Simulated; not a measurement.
# Se8Cu4Sm4, PBE: a self-consistent calculation at fixed positions

Program: an electronic-structure code (development build), plane waves with its own PAW datasets. The cell matches entry 1532583 of the Crystallography Open Database, at 0.991 times its volume per atom.

## Input

Lengths are in Å, energies in eV and positions fractional. Keys for the starting density, mixing and convergence are left out.

```yaml
crystal:
  lattice:
    - [6.64644, 0.0, 0.0]
    - [0.0, 7.361389, 0.0]
    - [-0.873495, 0.0, 6.997872]
  atoms:
    - { symbol: Se, position: [0.0984, 0.38962, 0.2814] }
    - { symbol: Se, position: [0.9016, 0.88962, 0.2186] }
    - { symbol: Se, position: [0.9016, 0.61038, 0.7186] }
    - { symbol: Se, position: [0.0984, 0.11038, 0.7814] }
    - { symbol: Cu, position: [0.0755, 0.6604, 0.0504] }
    - { symbol: Cu, position: [0.9245, 0.1604, 0.4496] }
    - { symbol: Cu, position: [0.9245, 0.3396, 0.9496] }
    - { symbol: Cu, position: [0.0755, 0.8396, 0.5504] }
    - { symbol: Sm, position: [0.30583, 0.04681, 0.19861] }
    - { symbol: Sm, position: [0.69417, 0.54681, 0.30139] }
    - { symbol: Sm, position: [0.69417, 0.95319, 0.80139] }
    - { symbol: Sm, position: [0.30583, 0.45319, 0.69861] }
    - { symbol: Se, position: [0.5768, 0.27476, 0.9992] }
    - { symbol: Se, position: [0.4232, 0.77476, 0.5008] }
    - { symbol: Se, position: [0.4232, 0.72524, 0.0008] }
    - { symbol: Se, position: [0.5768, 0.22524, 0.4992] }
kpoints:
  mp_grid: { grid: [3, 3, 3], shift: [0.5, 0.0, 0.5] }
magnetization:
  spin_polarized: false
scf:
  occupations: { method: fermi_dirac }
  lower_state_search: "off"
hamiltonian:
  pseudopotentials: { kind: paw }
  xc: pbe
basis:
  ecutwfc: 420
```

## Result

- Free energy: -103232.7324 eV per cell, -6452.0458 eV per atom (its zero depends on the PAW datasets)
- Energy extrapolated to zero smearing: -103231.1247 eV per cell
- Valence electrons: 268
- k-points at the start of the run: 10
- Spin: not polarised

Electrons near each atom are the smooth valence density's integral over a sphere (radii in Å: Se 1.40, Cu 1.40, Sm 1.40). The spheres may overlap, only waves up to 11 Å⁻¹ are summed, and the values aren't ionic charges.

| Atom | Electrons |
|---|---|
| Se 1 | 15.15 |
| Se 2 | 15.15 |
| Se 3 | 15.15 |
| Se 4 | 15.15 |
| Cu 5 | 18.60 |
| Cu 6 | 18.60 |
| Cu 7 | 18.60 |
| Cu 8 | 18.60 |
| Sm 9 | 13.67 |
| Sm 10 | 13.67 |
| Sm 11 | 13.67 |
| Sm 12 | 13.67 |
| Se 13 | 15.15 |
| Se 14 | 15.15 |
| Se 15 | 15.15 |
| Se 16 | 15.15 |

Long-wave Fourier components of the smooth valence density, as its integral over the cell times exp(-iG·r), in electrons:

| h k l | d, Å | Re | Im |
|---|---|---|---|
| 1 0 0 | 6.595 | 40.4 | 0.00 |
| 0 1 1 | 5.072 | -19.9 | 0.00 |
| 0 1 -1 | 5.072 | -19.9 | 0.00 |
| 1 1 0 | 4.912 | 17.9 | 0.00 |
| 1 -1 0 | 4.912 | -17.9 | 0.00 |
| 1 1 -1 | 4.207 | -10.1 | 0.00 |
| 1 -1 -1 | 4.207 | -10.1 | 0.00 |
| 1 1 1 | 3.857 | -29.7 | 0.00 |
| 1 -1 1 | 3.857 | -29.7 | 0.00 |
| 0 2 0 | 3.681 | -30.8 | 0.00 |
| 0 0 2 | 3.499 | 22.0 | 0.00 |
| 2 0 0 | 3.298 | 48.1 | 0.00 |
| 1 0 -2 | 3.263 | 5.44 | 0.00 |
| 0 2 1 | 3.258 | 7.59 | 0.00 |

This state isn't known to be the ground state.
